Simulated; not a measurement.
# LiNiF6Si4Os4, r2SCAN: a self-consistent calculation at fixed positions

Program: an electronic-structure code (development build), plane waves with its own PAW datasets. The cell is a stack of two films. It was generated, and needn't be a real material.

## Input

Lengths are in Å, energies in eV and positions fractional. Keys for the starting density, mixing and convergence are left out.

```yaml
crystal:
  lattice:
    - [4.961655, 0.017248, -0.001358]
    - [0.01784, 5.113559, -0.003473]
    - [-0.002446, -0.006047, 8.937923]
  atoms:
    - { symbol: Li, position: [0.759308, 0.897854, 0.127786] }
    - { symbol: Ni, position: [0.289374, 0.403108, 0.137331] }
    - { symbol: F, position: [0.418095, 0.355194, 0.349814] }
    - { symbol: F, position: [0.45945, 0.083615, 0.073844] }
    - { symbol: F, position: [0.945897, 0.22018, 0.178715] }
    - { symbol: F, position: [0.628204, 0.893985, 0.37513] }
    - { symbol: F, position: [0.074365, 0.695741, 0.199025] }
    - { symbol: F, position: [0.54593, 0.587327, 0.060109] }
    - { symbol: Si, position: [0.742996, 0.555197, 0.669312] }
    - { symbol: Si, position: [0.242486, 0.368773, 0.828628] }
    - { symbol: Si, position: [0.052324, 0.023592, 0.583751] }
    - { symbol: Si, position: [0.548061, 0.869696, 0.913892] }
    - { symbol: Os, position: [0.052625, 0.847683, 0.811202] }
    - { symbol: Os, position: [0.54639, 0.071571, 0.68242] }
    - { symbol: Os, position: [0.764042, 0.34628, 0.919341] }
    - { symbol: Os, position: [0.258465, 0.575077, 0.568981] }
kpoints:
  mp_grid: { grid: [4, 4, 2], shift: [0.5, 0.5, 0.0] }
magnetization:
  spin_polarized: false
scf:
  occupations: { method: fermi_dirac }
  lower_state_search: "off"
hamiltonian:
  pseudopotentials: { kind: paw }
  xc: r2scan
basis:
  ecutwfc: 500
```

## Result

- Free energy: -59047.8128 eV per cell, -3690.4883 eV per atom (its zero depends on the PAW datasets)
- Energy extrapolated to zero smearing: -59047.6534 eV per cell
- Valence electrons: 143
- k-points at the start of the run: 16
- Spin: not polarised

Electrons near each atom are the smooth valence density's integral over a sphere (radii in Å: Li 1.40, Ni 1.38, F 0.96, Si 1.40, Os 1.40). The spheres may overlap, only waves up to 11 Å⁻¹ are summed, and the values aren't ionic charges.

| Atom | Electrons |
|---|---|
| Li 1 | 3.84 |
| Ni 2 | 18.30 |
| F 3 | 6.64 |
| F 4 | 6.81 |
| F 5 | 6.67 |
| F 6 | 6.58 |
| F 7 | 6.68 |
| F 8 | 6.88 |
| Si 9 | 3.49 |
| Si 10 | 3.56 |
| Si 11 | 3.56 |
| Si 12 | 4.14 |
| Os 13 | 15.03 |
| Os 14 | 14.90 |
| Os 15 | 14.85 |
| Os 16 | 14.60 |

Long-wave Fourier components of the smooth valence density, as its integral over the cell times exp(-iG·r), in electrons:

| h k l | d, Å | Re | Im |
|---|---|---|---|
| 0 0 1 | 8.938 | 20.5 | 6.55 |
| 0 1 0 | 5.114 | -10.4 | -8.19 |
| 1 0 0 | 4.962 | -13.8 | -12.7 |
| 0 0 2 | 4.469 | -8.78 | -22.4 |
| 0 1 -1 | 4.441 | 1.98 | -28.2 |
| 0 1 1 | 4.436 | -15.8 | 3.08 |
| 1 0 -1 | 4.339 | 14.8 | 3.31 |
| 1 0 1 | 4.337 | -5.19 | 12.7 |
| 1 1 0 | 3.573 | 3.38 | 33.7 |
| 1 -1 0 | 3.549 | -5.20 | 6.99 |
| 0 1 -2 | 3.367 | -7.90 | -11.5 |
| 0 1 2 | 3.363 | -19.2 | 8.42 |
| 1 0 -2 | 3.321 | 10.8 | -4.57 |
| 1 0 2 | 3.320 | -36.4 | 11.1 |

This state isn't known to be the ground state.
